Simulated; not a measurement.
# Ho4As4, revPBE +U: a self-consistent calculation at fixed positions

Program: an electronic-structure code (development build), plane waves with its own PAW datasets. The cell is strained, with displaced atoms. It was generated, and needn't be a real material.

## Input

Lengths are in Å, energies in eV and positions fractional. Keys for the starting density, mixing and convergence are left out.

```yaml
crystal:
  lattice:
    - [0.083907, 0.081651, 5.744538]
    - [5.759286, 0.099499, 0.083907]
    - [3.021095, 5.652803, 2.995873]
  atoms:
    - { symbol: Ho, position: [0.24618, 0.247704, 0.491065] }
    - { symbol: Ho, position: [0.764101, 0.759341, 0.474132] }
    - { symbol: Ho, position: [0.542312, 0.008552, 0.996577] }
    - { symbol: Ho, position: [0.983696, 0.523341, 0.999696] }
    - { symbol: As, position: [0.004564, 0.008739, 0.99681] }
    - { symbol: As, position: [0.509792, 0.513008, 0.00214] }
    - { symbol: As, position: [0.73322, 0.246425, 0.508214] }
    - { symbol: As, position: [0.248138, 0.744393, 0.48828] }
kpoints:
  mp_grid: { grid: [4, 4, 3], shift: [0.0, 0.5, 0.5] }
magnetization:
  spin_polarized: false
scf:
  occupations: { method: fermi_dirac }
hamiltonian:
  pseudopotentials: { kind: paw }
  xc: revpbe
  hubbard:
    projectors: all-electron-ortho-atomic
    sites: [{ species: Ho, l: f, u_eff: 6.64 }]
basis:
  ecutwfc: 420
```

## Result

- Free energy: -64741.0818 eV per cell, -8092.6352 eV per atom (its zero depends on the PAW datasets)
- Energy extrapolated to zero smearing: -64740.9963 eV per cell
- Valence electrons: 144
- k-points at the start of the run: 24
- Spin: not polarised

Electrons near each atom are the smooth valence density's integral over a sphere (radii in Å: Ho 1.40, As 1.40). The spheres may overlap, only waves up to 11 Å⁻¹ are summed, and the values aren't ionic charges.

| Atom | Electrons |
|---|---|
| Ho 1 | 18.89 |
| Ho 2 | 18.89 |
| Ho 3 | 18.94 |
| Ho 4 | 18.89 |
| As 5 | 14.38 |
| As 6 | 14.31 |
| As 7 | 14.31 |
| As 8 | 14.30 |

Eigenvalues of the Hubbard occupation matrices (for one spin):

- Ho 1 4f: 0.02 0.10 1.00 1.00 1.00 1.00 1.00
- Ho 2 4f: 0.02 0.11 1.00 1.00 1.00 1.00 1.00
- Ho 3 4f: 0.02 0.09 1.00 1.00 1.00 1.00 1.00
- Ho 4 4f: 0.02 0.11 1.00 1.00 1.00 1.00 1.00

Long-wave Fourier components of the smooth valence density, as its integral over the cell times exp(-iG·r), in electrons:

| h k l | d, Å | Re | Im |
|---|---|---|---|
| 0 0 1 | 5.558 | 0.30 | -3.72 |
| 0 1 1 | 5.184 | 2.62 | 2.89 |
| 1 0 1 | 5.160 | -0.07 | 6.93 |
| 1 0 0 | 5.043 | 1.29 | 6.69 |
| 0 1 0 | 5.040 | 1.30 | 1.92 |
| 1 1 1 | 4.123 | 0.60 | 2.17 |
| 1 -1 0 | 4.008 | 0.88 | -1.05 |
| 1 1 2 | 3.385 | -13.8 | -0.15 |
| 1 -1 -1 | 3.258 | -13.1 | 4.03 |
| 1 -1 1 | 3.244 | -13.2 | -2.22 |
| 1 1 0 | 3.243 | -13.4 | 6.09 |
| 0 1 2 | 3.166 | -4.46 | 2.31 |
| 1 0 2 | 3.154 | 0.59 | 5.50 |
| 1 0 -1 | 3.074 | -0.21 | 5.79 |

This state isn't known to be the ground state.
